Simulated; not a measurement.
# Au3AgTe8, LDA: a self-consistent calculation at fixed positions

Program: an electronic-structure code (development build), plane waves with its own PAW datasets. The cell is a crystal's, with a point defect. It was generated, and needn't be a real material.

## Input

Lengths are in Å, energies in eV and positions fractional. Keys for the starting density, mixing and convergence are left out.

```yaml
crystal:
  lattice:
    - [-2.897113, -0.06696, 8.285046]
    - [-0.063978, 4.437446, -0.059992]
    - [-8.914584, 0.127671, -0.181475]
  atoms:
    - { symbol: Au, position: [0.976143, 0.040809, 0.991119] }
    - { symbol: Au, position: [0.507455, 0.974536, 0.512871] }
    - { symbol: Au, position: [0.204542, 0.472151, 0.248474] }
    - { symbol: Ag, position: [0.756595, 0.472833, 0.779103] }
    - { symbol: Te, position: [0.025733, 0.019008, 0.702131] }
    - { symbol: Te, position: [0.501303, 0.999601, 0.764151] }
    - { symbol: Te, position: [0.966145, 0.905011, 0.288859] }
    - { symbol: Te, position: [0.465365, 0.038538, 0.208729] }
    - { symbol: Te, position: [0.211208, 0.47692, 0.963181] }
    - { symbol: Te, position: [0.248712, 0.393507, 0.540936] }
    - { symbol: Te, position: [0.78105, 0.583938, 0.043394] }
    - { symbol: Te, position: [0.77057, 0.561312, 0.414597] }
kpoints:
  mp_grid: { grid: [2, 4, 2], shift: [0.5, 0.0, 0.5] }
magnetization:
  spin_polarized: false
scf:
  occupations: { method: fermi_dirac, width: 0.1028 }
  lower_state_search: "off"
hamiltonian:
  pseudopotentials: { kind: paw }
  xc: lda
basis:
  ecutwfc: 420
```

## Result

- Free energy: -100666.3414 eV per cell, -8388.8618 eV per atom (its zero depends on the PAW datasets)
- Energy extrapolated to zero smearing: -100666.2628 eV per cell
- Valence electrons: 204
- k-points at the start of the run: 8
- Spin: not polarised

Electrons near each atom are the smooth valence density's integral over a sphere (radii in Å: Au 1.40, Ag 1.40, Te 1.40). The spheres may overlap, only waves up to 11 Å⁻¹ are summed, and the values aren't ionic charges.

| Atom | Electrons |
|---|---|
| Au 1 | 18.10 |
| Au 2 | 18.11 |
| Au 3 | 17.90 |
| Ag 4 | 18.05 |
| Te 5 | 14.23 |
| Te 6 | 14.32 |
| Te 7 | 14.42 |
| Te 8 | 13.96 |
| Te 9 | 14.08 |
| Te 10 | 14.09 |
| Te 11 | 14.18 |
| Te 12 | 14.36 |

Long-wave Fourier components of the smooth valence density, as its integral over the cell times exp(-iG·r), in electrons:

| h k l | d, Å | Re | Im |
|---|---|---|---|
| 0 0 1 | 8.471 | 2.29 | -1.85 |
| 1 0 0 | 8.340 | 13.7 | 2.09 |
| 1 0 1 | 7.161 | 12.2 | -0.68 |
| 1 0 -1 | 5.190 | 37.9 | 10.9 |
| 0 1 0 | 4.435 | 1.99 | -2.74 |
| 1 0 2 | 4.364 | -12.1 | 7.33 |
| 2 0 1 | 4.311 | 3.09 | 8.11 |
| 0 0 2 | 4.235 | -5.43 | 3.23 |
| 2 0 0 | 4.170 | 0.98 | 3.96 |
| 0 1 1 | 3.988 | 3.16 | 6.03 |
| 1 -1 0 | 3.958 | 7.17 | -3.09 |
| 1 1 0 | 3.874 | -32.6 | 1.16 |
| 0 1 -1 | 3.873 | -18.1 | -8.06 |
| 1 1 1 | 3.784 | 45.0 | 10.7 |

This state isn't known to be the ground state.
